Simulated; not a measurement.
# Sn2Y2Au2, r2SCAN: a self-consistent calculation at fixed positions

Program: an electronic-structure code (development build), plane waves with its own PAW datasets. The cell is strained, with displaced atoms. It was generated, and needn't be a real material.

## Input

Lengths are in Å, energies in eV and positions fractional. Keys for the starting density, mixing and convergence are left out.

```yaml
crystal:
  lattice:
    - [2.338927, 4.008688, 0.06502]
    - [-2.412194, 4.050989, -0.060153]
    - [0.199084, 0.004469, 7.502815]
  atoms:
    - { symbol: Sn, position: [0.649057, 0.65404, 0.469494] }
    - { symbol: Sn, position: [0.37121, 0.295242, 0.953745] }
    - { symbol: "Y", position: [0.000432, 0.990372, 0.248899] }
    - { symbol: "Y", position: [0.07827, 0.95386, 0.749322] }
    - { symbol: Au, position: [0.615203, 0.731464, 0.060615] }
    - { symbol: Au, position: [0.329675, 0.342499, 0.541734] }
kpoints:
  mp_grid: { grid: [5, 5, 3], shift: [0.5, 0.0, 0.0] }
magnetization:
  spin_polarized: false
scf:
  occupations: { method: fermi_dirac, width: 0.1139 }
  lower_state_search: "off"
hamiltonian:
  pseudopotentials: { kind: paw }
  xc: r2scan
basis:
  ecutwfc: 500
```

## Result

- Free energy: -46128.2602 eV per cell, -7688.0434 eV per atom (its zero depends on the PAW datasets)
- Energy extrapolated to zero smearing: -46128.2384 eV per cell
- Valence electrons: 88
- k-points at the start of the run: 38
- Spin: not polarised

Electrons near each atom are the smooth valence density's integral over a sphere (radii in Å: Sn 1.40, Y 1.40, Au 1.40). The spheres may overlap, only waves up to 11 Å⁻¹ are summed, and the values aren't ionic charges.

| Atom | Electrons |
|---|---|
| Sn 1 | 12.43 |
| Sn 2 | 12.46 |
| Y 3 | 8.80 |
| Y 4 | 8.84 |
| Au 5 | 18.02 |
| Au 6 | 17.99 |

Long-wave Fourier components of the smooth valence density, as the integral over the cell of the density times exp(-iG·r), in electrons:

| h k l | d, Å | Re | Im |
|---|---|---|---|
| 0 0 1 | 7.495 | -0.92 | -0.75 |
| 0 1 0 | 4.122 | -4.69 | 3.35 |
| 1 0 0 | 4.057 | -17.8 | -5.65 |
| 1 1 0 | 4.029 | -9.80 | -0.90 |
| 0 0 2 | 3.748 | 26.0 | -7.69 |
| 0 1 -1 | 3.682 | -2.19 | 8.50 |
| 1 0 1 | 3.639 | 9.03 | 6.36 |
| 1 1 1 | 3.552 | -12.0 | -4.86 |
| 1 1 -1 | 3.546 | 7.08 | -5.54 |
| 0 1 1 | 3.545 | 18.9 | 5.66 |
| 1 0 -1 | 3.501 | -16.3 | 5.11 |
| 0 1 -2 | 2.837 | -26.4 | -2.95 |
| 1 0 2 | 2.818 | -27.4 | 3.91 |
| 1 1 2 | 2.747 | -25.7 | 4.98 |

This state isn't known to be the ground state.
